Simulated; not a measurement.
# Te6Rb2Hf2Ag2, PBE: a self-consistent calculation at fixed positions

Program: an electronic-structure code (development build), plane waves with its own PAW datasets. The cell is strained, with displaced atoms. It was generated, and needn't be a real material.

## Input

Lengths are in Å, energies in eV and positions fractional. Keys for the starting density, mixing and convergence are left out.

```yaml
crystal:
  lattice:
    - [8.938321, -0.022338, -0.055604]
    - [-0.010469, 4.173512, 0.039952]
    - [-4.01695, 0.105722, 10.030146]
  atoms:
    - { symbol: Te, position: [0.06143, 0.754732, 0.865727] }
    - { symbol: Te, position: [0.924476, 0.224749, 0.137378] }
    - { symbol: Rb, position: [0.761959, 0.261438, 0.704271] }
    - { symbol: Rb, position: [0.270756, 0.782609, 0.302673] }
    - { symbol: Te, position: [0.462269, 0.197599, 0.137259] }
    - { symbol: Te, position: [0.544003, 0.684533, 0.858957] }
    - { symbol: Hf, position: [0.678954, 0.800312, 0.148569] }
    - { symbol: Hf, position: [0.30386, 0.238017, 0.82282] }
    - { symbol: Te, position: [0.759278, 0.775723, 0.425219] }
    - { symbol: Te, position: [0.269543, 0.255312, 0.574525] }
    - { symbol: Ag, position: [0.074591, 0.710428, 0.622078] }
    - { symbol: Ag, position: [0.931692, 0.26132, 0.402949] }
kpoints:
  mp_grid: { grid: [2, 4, 2], shift: [0.5, 0.0, 0.5] }
magnetization:
  spin_polarized: false
scf:
  occupations: { method: fermi_dirac }
  lower_state_search: "off"
hamiltonian:
  pseudopotentials: { kind: paw }
  xc: pbe
basis:
  ecutwfc: 420
```

## Result

- Free energy: -95045.6165 eV per cell, -7920.4680 eV per atom (its zero depends on the PAW datasets)
- Energy extrapolated to zero smearing: -95045.6057 eV per cell
- Valence electrons: 204
- k-points at the start of the run: 8
- Spin: not polarised

Electrons near each atom are the smooth valence density's integral over a sphere (radii in Å: Te 1.40, Rb 1.40, Hf 1.40, Ag 1.40). The spheres may overlap, only waves up to 11 Å⁻¹ are summed, and the values aren't ionic charges.

| Atom | Electrons |
|---|---|
| Te 1 | 14.15 |
| Te 2 | 14.15 |
| Rb 3 | 7.49 |
| Rb 4 | 7.47 |
| Te 5 | 14.33 |
| Te 6 | 14.25 |
| Hf 7 | 23.94 |
| Hf 8 | 23.86 |
| Te 9 | 14.29 |
| Te 10 | 14.29 |
| Ag 11 | 18.14 |
| Ag 12 | 18.16 |

Long-wave Fourier components of the smooth valence density, as its integral over the cell times exp(-iG·r), in electrons:

| h k l | d, Å | Re | Im |
|---|---|---|---|
| 0 0 1 | 10.004 | 5.07 | 4.65 |
| 1 0 0 | 8.277 | 10.6 | 0.29 |
| 1 0 -1 | 8.040 | -84.0 | 0.43 |
| 1 0 1 | 5.447 | 15.1 | 6.58 |
| 1 0 -2 | 5.247 | 1.28 | 3.44 |
| 0 0 2 | 5.002 | -17.0 | -4.15 |
| 2 0 -1 | 4.466 | 5.80 | -6.23 |
| 0 1 0 | 4.173 | 6.76 | -1.85 |
| 2 0 0 | 4.138 | -8.40 | 3.27 |
| 2 0 -2 | 4.020 | 24.9 | 0.33 |
| 0 1 1 | 3.878 | 9.05 | -11.5 |
| 0 1 -1 | 3.825 | 5.30 | 19.4 |
| 1 1 0 | 3.730 | -35.2 | 4.34 |
| 1 -1 -1 | 3.723 | -22.8 | -7.78 |

This state isn't known to be the ground state.
